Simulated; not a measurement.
# CoC2N2S2, r2SCAN: a self-consistent calculation at fixed positions

Program: an electronic-structure code (development build), plane waves with its own PAW datasets. The cell is a known structure type with other elements put in, at an estimated volume. It was generated, and needn't be a real material.

## Input

Lengths are in Å, energies in eV and positions fractional. Keys for the starting density, mixing and convergence are left out.

```yaml
crystal:
  lattice:
    - [0.0, 3.687058, 0.0]
    - [5.236963, -1.843529, 0.0]
    - [1.576853, 0.0, -5.86931]
  atoms:
    - { symbol: Co, position: [0.0, 0.0, 0.0] }
    - { symbol: C, position: [0.75861, 0.51722, 0.778] }
    - { symbol: C, position: [0.24139, 0.48278, 0.222] }
    - { symbol: "N", position: [0.85963, 0.71926, 0.82342] }
    - { symbol: "N", position: [0.14037, 0.28074, 0.17658] }
    - { symbol: S, position: [0.6103, 0.2206, 0.7332] }
    - { symbol: S, position: [0.3897, 0.7794, 0.2668] }
kpoints:
  mp_grid: { grid: [5, 4, 3], shift: [0.0, 0.0, 0.0] }
magnetization:
  spin_polarized: false
scf:
  occupations: { method: methfessel_paxton, width: 0.1467 }
  lower_state_search: "off"
hamiltonian:
  pseudopotentials: { kind: paw }
  xc: r2scan
basis:
  ecutwfc: 500
```

## Result

- Free energy: -8214.1452 eV per cell, -1173.4493 eV per atom (its zero depends on the PAW datasets)
- Energy extrapolated to zero smearing: -8214.1438 eV per cell
- Valence electrons: 47
- k-points at the start of the run: 31
- Spin: not polarised

Electrons near each atom are the smooth valence density's integral over a sphere (radii in Å: Co 1.39, C 1.06, N 1.02, S 1.32). The spheres may overlap, only waves up to 11 Å⁻¹ are summed, and the values aren't ionic charges.

| Atom | Electrons |
|---|---|
| Co 1 | 16.52 |
| C 2 | 4.87 |
| C 3 | 4.87 |
| N 4 | 5.36 |
| N 5 | 5.36 |
| S 6 | 5.65 |
| S 7 | 5.65 |

Long-wave Fourier components of the smooth valence density, as its integral over the cell times exp(-iG·r), in electrons:

| h k l | d, Å | Re | Im |
|---|---|---|---|
| 0 0 1 | 5.869 | 19.6 | 0.00 |
| 0 1 0 | 5.058 | 8.65 | 0.00 |
| 0 1 1 | 4.444 | 12.6 | 0.00 |
| 1 0 0 | 3.464 | 13.6 | 0.00 |
| 1 -1 0 | 3.464 | 13.6 | 0.00 |
| 0 1 -1 | 3.418 | 12.6 | 0.00 |
| 1 0 1 | 3.107 | 2.43 | 0.00 |
| 1 -1 -1 | 3.107 | 2.43 | 0.00 |
| 0 0 2 | 2.935 | -0.32 | 0.00 |
| 0 1 2 | 2.884 | 9.99 | 0.00 |
| 1 0 -1 | 2.874 | 26.0 | 0.00 |
| 1 -1 1 | 2.874 | 26.1 | 0.00 |
| 0 2 1 | 2.578 | 14.5 | 0.00 |
| 0 2 0 | 2.529 | 5.95 | 0.00 |

This state isn't known to be the ground state.
